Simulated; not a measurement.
# Pd4Er4In2, a composed functional: a self-consistent calculation at fixed positions

Program: an electronic-structure code (development build), plane waves with its own PAW datasets. The cell is a known structure type with other elements put in, at an estimated volume. It was generated, and needn't be a real material.

## Input

Lengths are in Å, energies in eV and positions fractional. Keys for the starting density, mixing and convergence are left out.

```yaml
crystal:
  lattice:
    - [7.506635, 0.0, 0.0]
    - [0.0, 7.506635, 0.0]
    - [0.0, 0.0, 3.47366]
  atoms:
    - { symbol: Pd, position: [0.3717, 0.8717, 0.0] }
    - { symbol: Pd, position: [0.1283, 0.3717, 0.0] }
    - { symbol: Pd, position: [0.6283, 0.1283, 0.0] }
    - { symbol: Pd, position: [0.8717, 0.6283, 0.0] }
    - { symbol: Er, position: [0.1684, 0.6684, 0.5] }
    - { symbol: Er, position: [0.3316, 0.1684, 0.5] }
    - { symbol: Er, position: [0.8316, 0.3316, 0.5] }
    - { symbol: Er, position: [0.6684, 0.8316, 0.5] }
    - { symbol: In, position: [0.0, 0.0, 0.0] }
    - { symbol: In, position: [0.5, 0.5, 0.0] }
kpoints:
  mp_grid: { grid: [3, 3, 5], shift: [0.0, 0.0, 0.0] }
magnetization:
  spin_polarized: false
scf:
  occupations: { method: fermi_dirac }
  lower_state_search: "off"
hamiltonian:
  pseudopotentials: { kind: paw }
  xc: { exchange: { slater: 0.78, b88: 0.22 }, correlation: lda }
basis:
  ecutwfc: 420
```

## Result

- Free energy: -86312.1751 eV per cell, -8631.2175 eV per atom (its zero depends on the PAW datasets)
- Energy extrapolated to zero smearing: -86311.0694 eV per cell
- Valence electrons: 186
- k-points at the start of the run: 9
- Spin: not polarised

Electrons near each atom are the smooth valence density's integral over a sphere (radii in Å: Pd 1.40, Er 1.40, In 1.40). The spheres may overlap, only waves up to 11 Å⁻¹ are summed, and the values aren't ionic charges.

| Atom | Electrons |
|---|---|
| Pd 1 | 17.51 |
| Pd 2 | 17.51 |
| Pd 3 | 17.51 |
| Pd 4 | 17.51 |
| Er 5 | 20.21 |
| Er 6 | 20.21 |
| Er 7 | 20.21 |
| Er 8 | 20.21 |
| In 9 | 11.59 |
| In 10 | 11.59 |

Long-wave Fourier components of the smooth valence density, as its integral over the cell times exp(-iG·r), in electrons:

| h k l | d, Å | Re | Im |
|---|---|---|---|
| 1 1 0 | 5.308 | -26.6 | 0.00 |
| 1 -1 0 | 5.308 | -26.6 | 0.00 |
| 0 2 0 | 3.753 | -18.6 | 0.00 |
| 2 0 0 | 3.753 | -18.6 | 0.00 |
| 0 0 1 | 3.474 | 5.42 | 0.00 |
| 1 2 0 | 3.357 | -9.92 | 0.00 |
| 1 -2 0 | 3.357 | 9.92 | 0.00 |
| 2 1 0 | 3.357 | 9.92 | 0.00 |
| 2 -1 0 | 3.357 | -9.92 | 0.00 |
| 1 1 1 | 2.907 | 6.66 | 0.00 |
| 1 1 -1 | 2.907 | 6.66 | 0.00 |
| 1 -1 1 | 2.907 | 6.66 | 0.00 |
| 1 -1 -1 | 2.907 | 6.66 | 0.00 |
| 2 2 0 | 2.654 | 27.9 | 0.00 |

This state isn't known to be the ground state.
